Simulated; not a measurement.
# Pb2S4N4C4, a composed functional: a self-consistent calculation at fixed positions

Program: an electronic-structure code (development build), plane waves with its own PAW datasets. The cell is disordered. It was generated, and needn't be a real material.

## Input

Lengths are in Å, energies in eV and positions fractional. Keys for the starting density, mixing and convergence are left out.

```yaml
crystal:
  lattice:
    - [6.66862, 0.060926, -0.180934]
    - [0.091124, 7.441392, -1.043213]
    - [-0.284284, 0.22495, 5.616612]
  atoms:
    - { symbol: Pb, position: [0.725359, 0.068544, 0.729854] }
    - { symbol: Pb, position: [0.12062, 0.906569, 0.388927] }
    - { symbol: S, position: [0.294043, 0.022245, 0.921243] }
    - { symbol: S, position: [0.098239, 0.653221, 0.895338] }
    - { symbol: S, position: [0.38139, 0.334134, 0.248284] }
    - { symbol: S, position: [0.469651, 0.705042, 0.683452] }
    - { symbol: "N", position: [0.423206, 0.6676, 0.184962] }
    - { symbol: "N", position: [0.615974, 0.051702, 0.217584] }
    - { symbol: "N", position: [0.050878, 0.275626, 0.573294] }
    - { symbol: "N", position: [0.731557, 0.746611, 0.375322] }
    - { symbol: C, position: [0.03259, 0.308092, 0.992021] }
    - { symbol: C, position: [0.853794, 0.44948, 0.316143] }
    - { symbol: C, position: [0.3812, 0.327273, 0.752714] }
    - { symbol: C, position: [0.743118, 0.495344, 0.886967] }
kpoints:
  mp_grid: { grid: [3, 3, 3], shift: [0.0, 0.0, 0.0] }
magnetization:
  spin_polarized: false
scf:
  occupations: { method: fermi_dirac }
  lower_state_search: "off"
hamiltonian:
  pseudopotentials: { kind: paw }
  xc: { exchange: { rpw86: 0.49, pbe: 0.51 }, correlation: pbe }
basis:
  ecutwfc: 420
```

## Result

- Free energy: -30045.3341 eV per cell, -2146.0953 eV per atom (its zero depends on the PAW datasets)
- Energy extrapolated to zero smearing: -30045.1355 eV per cell
- Valence electrons: 88
- k-points at the start of the run: 14
- Spin: not polarised

Electrons near each atom are the smooth valence density's integral over a sphere (radii in Å: Pb 1.40, S 1.32, N 1.02, C 1.06). The spheres may overlap, only waves up to 11 Å⁻¹ are summed, and the values aren't ionic charges.

| Atom | Electrons |
|---|---|
| Pb 1 | 11.73 |
| Pb 2 | 11.73 |
| S 3 | 4.91 |
| S 4 | 4.85 |
| S 5 | 4.74 |
| S 6 | 4.81 |
| N 7 | 4.13 |
| N 8 | 4.18 |
| N 9 | 4.19 |
| N 10 | 4.17 |
| C 11 | 2.95 |
| C 12 | 2.86 |
| C 13 | 2.90 |
| C 14 | 2.89 |

Long-wave Fourier components of the smooth valence density, as the integral over the cell of the density times exp(-iG·r), in electrons:

| h k l | d, Å | Re | Im |
|---|---|---|---|
| 0 1 0 | 7.476 | 10.7 | 0.61 |
| 1 0 0 | 6.650 | 0.07 | -1.20 |
| 0 0 1 | 5.585 | -3.93 | 1.59 |
| 1 1 0 | 5.012 | 4.58 | 0.49 |
| 1 -1 0 | 4.927 | -2.61 | 3.60 |
| 0 1 -1 | 4.700 | -14.9 | -6.12 |
| 1 0 -1 | 4.444 | 0.87 | -1.55 |
| 0 1 1 | 4.278 | 0.79 | -1.64 |
| 1 0 1 | 4.127 | -11.2 | -2.57 |
| 1 1 -1 | 3.980 | -0.38 | 2.25 |
| 0 2 0 | 3.738 | 1.78 | -0.46 |
| 1 -1 1 | 3.711 | -17.3 | -6.11 |
| 1 -1 -1 | 3.678 | 2.75 | 5.62 |
| 1 1 1 | 3.522 | -8.80 | 0.55 |

This state isn't known to be the ground state.
